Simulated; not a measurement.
# YBi2N4I, r2SCAN with spin-orbit coupling: a self-consistent calculation at fixed positions

Program: an electronic-structure code (development build), plane waves with its own PAW datasets. The cell is a known structure type with other elements put in, then strained and with its atoms displaced. It was generated, and needn't be a real material.

## Input

Lengths are in Å, energies in eV and positions fractional. Keys for the starting density, mixing and convergence are left out.

```yaml
crystal:
  lattice:
    - [3.812265, 0.030116, 0.040334]
    - [0.030116, 3.818233, 0.009331]
    - [0.098408, 0.022765, 9.275763]
  atoms:
    - { symbol: "Y", position: [0.004244, 0.999671, 0.00354] }
    - { symbol: Bi, position: [0.500903, 0.494758, 0.742177] }
    - { symbol: Bi, position: [0.506121, 0.515526, 0.247856] }
    - { symbol: "N", position: [0.531437, 0.003707, 0.845677] }
    - { symbol: "N", position: [0.983221, 0.495887, 0.859896] }
    - { symbol: "N", position: [0.532179, 0.988081, 0.143983] }
    - { symbol: "N", position: [0.010583, 0.50767, 0.151558] }
    - { symbol: I, position: [0.96686, 0.017406, 0.494035] }
kpoints:
  mp_grid: { grid: [5, 5, 2], shift: [0.5, 0.5, 0.5] }
magnetization:
  noncollinear: true
  spin_orbit: true
scf:
  occupations: { method: fermi_dirac, width: 0.0668 }
hamiltonian:
  pseudopotentials: { kind: paw_fr }
  xc: r2scan
basis:
  ecutwfc: 500
```

## Result

- Free energy: -37660.4271 eV per cell, -4707.5534 eV per atom (its zero depends on the PAW datasets)
- Energy extrapolated to zero smearing: -37660.3807 eV per cell
- Valence electrons: 78
- k-points at the start of the run: 25
- Spin: spinor wavefunctions, with every site's spin moment under 0.01 μB

Electrons near each atom are the smooth valence density's integral over a sphere (radii in Å: Y 1.40, Bi 1.40, N 1.02, I 1.40). The spheres may overlap, only waves up to 11 Å⁻¹ are summed, and the values aren't ionic charges.

| Atom | Electrons |
|---|---|
| Y 1 | 9.23 |
| Bi 2 | 13.05 |
| Bi 3 | 13.17 |
| N 4 | 4.83 |
| N 5 | 4.83 |
| N 6 | 4.93 |
| N 7 | 4.91 |
| I 8 | 15.13 |

Long-wave Fourier components of the smooth valence density, as its integral over the cell times exp(-iG·r), in electrons:

| h k l | d, Å | Re | Im |
|---|---|---|---|
| 0 0 1 | 9.274 | 5.12 | -0.87 |
| 0 0 2 | 4.637 | -5.70 | -0.75 |
| 0 1 0 | 3.818 | -0.54 | -0.39 |
| 1 0 0 | 3.811 | -0.65 | 4.51 |
| 1 0 1 | 3.552 | -4.47 | -2.41 |
| 0 1 1 | 3.536 | -3.17 | 1.18 |
| 0 1 -1 | 3.525 | -6.46 | 1.77 |
| 1 0 -1 | 3.499 | -4.15 | -0.63 |
| 0 0 3 | 3.091 | -17.0 | -1.40 |
| 1 0 2 | 2.975 | 30.2 | 2.92 |
| 0 1 2 | 2.954 | 30.9 | -0.44 |
| 0 1 -2 | 2.941 | 29.4 | -2.81 |
| 1 0 -2 | 2.914 | 30.9 | -0.52 |
| 1 1 0 | 2.719 | 15.4 | 1.11 |

A later search on this cell and these settings reached a lower state, so the state above isn't the ground state.
